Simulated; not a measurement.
# Y3F9, LDA: a self-consistent calculation at fixed positions

Program: an electronic-structure code (development build), plane waves with its own PAW datasets. The cell is strained, with displaced atoms. It was generated, and needn't be a real material.

## Input

Lengths are in Å, energies in eV and positions fractional. Keys for the starting density, mixing and convergence are left out.

```yaml
crystal:
  lattice:
    - [5.704134, 0.166695, 0.227641]
    - [0.166695, 5.746967, -0.148839]
    - [0.227641, -0.148839, 5.929641]
  atoms:
    - { symbol: "Y", position: [0.504601, 0.501334, 0.017733] }
    - { symbol: "Y", position: [0.983159, 0.509179, 0.499625] }
    - { symbol: "Y", position: [0.479765, 0.988528, 0.506668] }
    - { symbol: F, position: [0.500843, 0.505701, 0.508912] }
    - { symbol: F, position: [0.242072, 0.264784, 0.236186] }
    - { symbol: F, position: [0.752576, 0.235283, 0.241504] }
    - { symbol: F, position: [0.758319, 0.72775, 0.231057] }
    - { symbol: F, position: [0.232936, 0.741713, 0.265198] }
    - { symbol: F, position: [0.276689, 0.765133, 0.765097] }
    - { symbol: F, position: [0.753524, 0.724371, 0.756557] }
    - { symbol: F, position: [0.765095, 0.212698, 0.733372] }
    - { symbol: F, position: [0.250525, 0.268344, 0.756664] }
kpoints:
  mp_grid: { grid: [3, 3, 3], shift: [0.5, 0.5, 0.5] }
magnetization:
  spin_polarized: false
scf:
  occupations: { method: fermi_dirac }
  lower_state_search: "off"
hamiltonian:
  pseudopotentials: { kind: paw }
  xc: lda
basis:
  ecutwfc: 420
```

## Result

- Free energy: -18399.1532 eV per cell, -1533.2628 eV per atom (its zero depends on the PAW datasets)
- Energy extrapolated to zero smearing: -18399.1532 eV per cell
- Valence electrons: 96
- k-points at the start of the run: 14
- Spin: not polarised

Electrons near each atom are the smooth valence density's integral over a sphere (radii in Å: Y 1.40, F 0.96). The spheres may overlap, only waves up to 11 Å⁻¹ are summed, and the values aren't ionic charges.

| Atom | Electrons |
|---|---|
| Y 1 | 8.50 |
| Y 2 | 8.56 |
| Y 3 | 8.48 |
| F 4 | 6.65 |
| F 5 | 6.65 |
| F 6 | 6.63 |
| F 7 | 6.65 |
| F 8 | 6.66 |
| F 9 | 6.65 |
| F 10 | 6.67 |
| F 11 | 6.63 |
| F 12 | 6.64 |

Long-wave Fourier components of the smooth valence density, as its integral over the cell times exp(-iG·r), in electrons:

| h k l | d, Å | Re | Im |
|---|---|---|---|
| 0 0 1 | 5.909 | -13.5 | -0.17 |
| 0 1 0 | 5.733 | -15.9 | 1.37 |
| 1 0 0 | 5.683 | -13.7 | 0.23 |
| 1 0 1 | 4.272 | -0.46 | -1.46 |
| 0 1 -1 | 4.232 | -0.34 | -2.86 |
| 1 1 0 | 4.166 | -0.42 | -1.92 |
| 0 1 1 | 4.007 | -0.63 | 1.69 |
| 1 0 -1 | 3.941 | -0.39 | 1.78 |
| 1 -1 0 | 3.918 | -0.07 | 0.66 |
| 1 1 1 | 3.436 | 11.7 | 0.41 |
| 1 -1 1 | 3.415 | 11.8 | 0.62 |
| 1 1 -1 | 3.374 | 7.49 | 1.86 |
| 1 -1 -1 | 3.135 | 14.2 | 0.86 |
| 0 0 2 | 2.955 | -22.5 | -3.11 |

This state isn't known to be the ground state.
